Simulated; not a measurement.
# Pb2V6, r2SCAN: a self-consistent calculation at fixed positions

Program: an electronic-structure code (development build), plane waves with its own PAW datasets. The cell is disordered. It was generated, and needn't be a real material.

## Input

Lengths are in Å, energies in eV and positions fractional. Keys for the starting density, mixing and convergence are left out.

```yaml
crystal:
  lattice:
    - [5.68216, 0.316821, -0.262981]
    - [-0.064875, 5.430626, 0.156937]
    - [-0.605531, 0.288814, 4.338289]
  atoms:
    - { symbol: Pb, position: [0.907865, 0.764827, 0.93045] }
    - { symbol: Pb, position: [0.950872, 0.131972, 0.51319] }
    - { symbol: V, position: [0.499844, 0.409947, 0.789623] }
    - { symbol: V, position: [0.543783, 0.983598, 0.578653] }
    - { symbol: V, position: [0.259006, 0.320918, 0.223938] }
    - { symbol: V, position: [0.686351, 0.556182, 0.321189] }
    - { symbol: V, position: [0.134491, 0.695471, 0.494661] }
    - { symbol: V, position: [0.339182, 0.874597, 0.044302] }
kpoints:
  mp_grid: { grid: [3, 4, 4], shift: [0.0, 0.5, 0.5] }
magnetization:
  spin_polarized: false
scf:
  occupations: { method: gaussian, width: 0.0199 }
  lower_state_search: "off"
hamiltonian:
  pseudopotentials: { kind: paw }
  xc: r2scan
basis:
  ecutwfc: 500
```

## Result

- Free energy: -41336.7920 eV per cell, -5167.0990 eV per atom (its zero depends on the PAW datasets)
- Energy extrapolated to zero smearing: -41336.7908 eV per cell
- Valence electrons: 106
- k-points at the start of the run: 24
- Spin: not polarised

Electrons near each atom are the smooth valence density's integral over a sphere (radii in Å: Pb 1.40, V 1.40). The spheres may overlap, only waves up to 11 Å⁻¹ are summed, and the values aren't ionic charges.

| Atom | Electrons |
|---|---|
| Pb 1 | 12.70 |
| Pb 2 | 12.49 |
| V 3 | 12.22 |
| V 4 | 12.46 |
| V 5 | 12.29 |
| V 6 | 12.40 |
| V 7 | 12.58 |
| V 8 | 12.40 |

Long-wave Fourier components of the smooth valence density, as the integral over the cell of the density times exp(-iG·r), in electrons:

| h k l | d, Å | Re | Im |
|---|---|---|---|
| 1 0 0 | 5.594 | -5.32 | -6.14 |
| 0 1 0 | 5.398 | -0.84 | 10.3 |
| 0 0 1 | 4.295 | -10.7 | -2.76 |
| 1 1 0 | 4.008 | 1.26 | 4.71 |
| 1 -1 0 | 3.772 | 5.86 | -9.61 |
| 1 0 -1 | 3.758 | 1.74 | -1.92 |
| 0 1 1 | 3.548 | -4.69 | 14.9 |
| 0 1 -1 | 3.200 | -0.51 | -0.89 |
| 1 -1 -1 | 3.161 | 6.90 | -6.99 |
| 1 0 1 | 3.138 | -11.7 | -10.1 |
| 1 1 -1 | 3.013 | 8.81 | -9.42 |
| 1 1 1 | 2.854 | -16.4 | 6.49 |
| 2 0 0 | 2.797 | 5.38 | 0.94 |
| 0 2 0 | 2.699 | -1.37 | 6.83 |

This state isn't known to be the ground state.
